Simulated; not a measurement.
# Co2As, r2SCAN: a self-consistent calculation at fixed positions

Program: an electronic-structure code (development build), plane waves with its own PAW datasets. The cell is a known structure type with other elements put in, at an estimated volume. It was generated, and needn't be a real material.

## Input

Lengths are in Å, energies in eV and positions fractional. Keys for the starting density, mixing and convergence are left out.

```yaml
crystal:
  lattice:
    - [0.0, 2.726984, 2.726984]
    - [2.726984, 0.0, 2.726984]
    - [2.726984, 2.726984, 0.0]
  atoms:
    - { symbol: Co, position: [0.25, 0.25, 0.25] }
    - { symbol: Co, position: [0.75, 0.75, 0.75] }
    - { symbol: As, position: [0.0, 0.0, 0.0] }
kpoints:
  mp_grid: { grid: [6, 6, 6], shift: [0.0, 0.0, 0.0] }
magnetization:
  spin_polarized: false
scf:
  occupations: { method: fermi_dirac }
  lower_state_search: "off"
hamiltonian:
  pseudopotentials: { kind: paw }
  xc: r2scan
basis:
  ecutwfc: 500
```

## Result

- Free energy: -15127.5599 eV per cell, -5042.5200 eV per atom (its zero depends on the PAW datasets)
- Energy extrapolated to zero smearing: -15127.5273 eV per cell
- Valence electrons: 49
- k-points at the start of the run: 16
- Spin: not polarised

Electrons near each atom are the smooth valence density's integral over a sphere (radii in Å: Co 1.39, As 1.40). The spheres may overlap, only waves up to 11 Å⁻¹ are summed, and the values aren't ionic charges.

| Atom | Electrons |
|---|---|
| Co 1 | 16.96 |
| Co 2 | 16.96 |
| As 3 | 14.71 |

Long-wave Fourier components of the smooth valence density, as the integral over the cell of the density times exp(-iG·r), in electrons:

| h k l | d, Å | Re | Im |
|---|---|---|---|
| 1 1 1 | 3.149 | 10.3 | 0.00 |
| 0 0 1 | 3.149 | 10.3 | 0.00 |
| 0 1 0 | 3.149 | 10.3 | 0.00 |
| 1 0 0 | 3.149 | 10.3 | 0.00 |
| 0 1 1 | 2.727 | -14.6 | 0.00 |
| 1 0 1 | 2.727 | -14.6 | 0.00 |
| 1 1 0 | 2.727 | -14.6 | 0.00 |
| 1 2 1 | 1.928 | 25.4 | 0.00 |
| 2 1 1 | 1.928 | 25.4 | 0.00 |
| 0 1 -1 | 1.928 | 25.4 | 0.00 |
| 1 0 -1 | 1.928 | 25.4 | 0.00 |
| 1 1 2 | 1.928 | 25.4 | 0.00 |
| 1 -1 0 | 1.928 | 25.4 | 0.00 |
| 1 2 2 | 1.644 | 5.65 | 0.00 |

This state isn't known to be the ground state. Spin polarisation was switched off, and a magnetic state may lie much lower.
